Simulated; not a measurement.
# CaF3Zr, a composed functional: a self-consistent calculation at fixed positions

Program: an electronic-structure code (development build), plane waves with its own PAW datasets. The cell is a crystal's, with a point defect. It was generated, and needn't be a real material.

## Input

Lengths are in Å, energies in eV and positions fractional. Keys for the starting density, mixing and convergence are left out.

```yaml
crystal:
  lattice:
    - [4.249464, -0.047191, -0.001501]
    - [-0.047191, 4.129075, -0.115108]
    - [-0.001501, -0.115108, 4.129537]
  atoms:
    - { symbol: Ca, position: [0.023241, 0.964496, 0.997219] }
    - { symbol: F, position: [0.507173, 0.516888, 0.468215] }
    - { symbol: F, position: [0.498334, 0.524081, 0.011181] }
    - { symbol: F, position: [0.002373, 0.526941, 0.465919] }
    - { symbol: Zr, position: [0.485244, 0.97263, 0.460421] }
kpoints:
  mp_grid: { grid: [3, 3, 3], shift: [0, 0, 0] }
magnetization:
  spin_polarized: false
scf:
  occupations: { method: fermi_dirac, width: 0.0521 }
hamiltonian:
  pseudopotentials: { kind: paw }
  xc:
    exchange: pbe
    correlation: pbe
    exx: { coeff: 0.242, omega: 0.268 }
basis:
  ecutwfc: 420
```

## Result

The hybrid ran on the mesh above. Its free energy and density were then corrected to a 4×5×5 mesh, by adding the change that a PBE run showed between the two meshes.

- Free energy: -8425.8678 eV per cell, -1685.1736 eV per atom (its zero depends on the PAW datasets)
- Valence electrons: 43
- k-points at the start of the run: 14
- Spin: not polarised

Electrons near each atom are the smooth valence density's integral over a sphere (radii in Å: Ca 1.40, F 0.96, Zr 1.40). The spheres may overlap, only waves up to 11 Å⁻¹ are summed, and the values aren't ionic charges.

| Atom | Electrons |
|---|---|
| Ca 1 | 8.56 |
| F 2 | 6.90 |
| F 3 | 6.72 |
| F 4 | 6.70 |
| Zr 5 | 10.25 |

Long-wave Fourier components of the smooth valence density, as its integral over the cell times exp(-iG·r), in electrons:

| h k l | d, Å | Re | Im |
|---|---|---|---|
| 1 0 0 | 4.249 | -7.22 | -1.63 |
| 0 0 1 | 4.125 | -6.58 | -4.75 |
| 0 1 0 | 4.123 | -3.85 | 5.65 |
| 0 1 -1 | 3.001 | 4.50 | -1.67 |
| 1 -1 0 | 2.993 | 4.83 | -1.15 |
| 1 0 -1 | 2.962 | 5.52 | -2.26 |
| 1 0 1 | 2.957 | 5.35 | 1.31 |
| 1 1 0 | 2.926 | 5.38 | -1.68 |
| 0 1 1 | 2.838 | 5.62 | 0.89 |
| 1 -1 1 | 2.469 | 13.6 | 0.16 |
| 1 1 -1 | 2.434 | 13.8 | -0.21 |
| 1 -1 -1 | 2.378 | 12.9 | -1.69 |
| 1 1 1 | 2.342 | 12.7 | 1.53 |
| 2 0 0 | 2.124 | 19.9 | -0.93 |

This state isn't known to be the ground state.
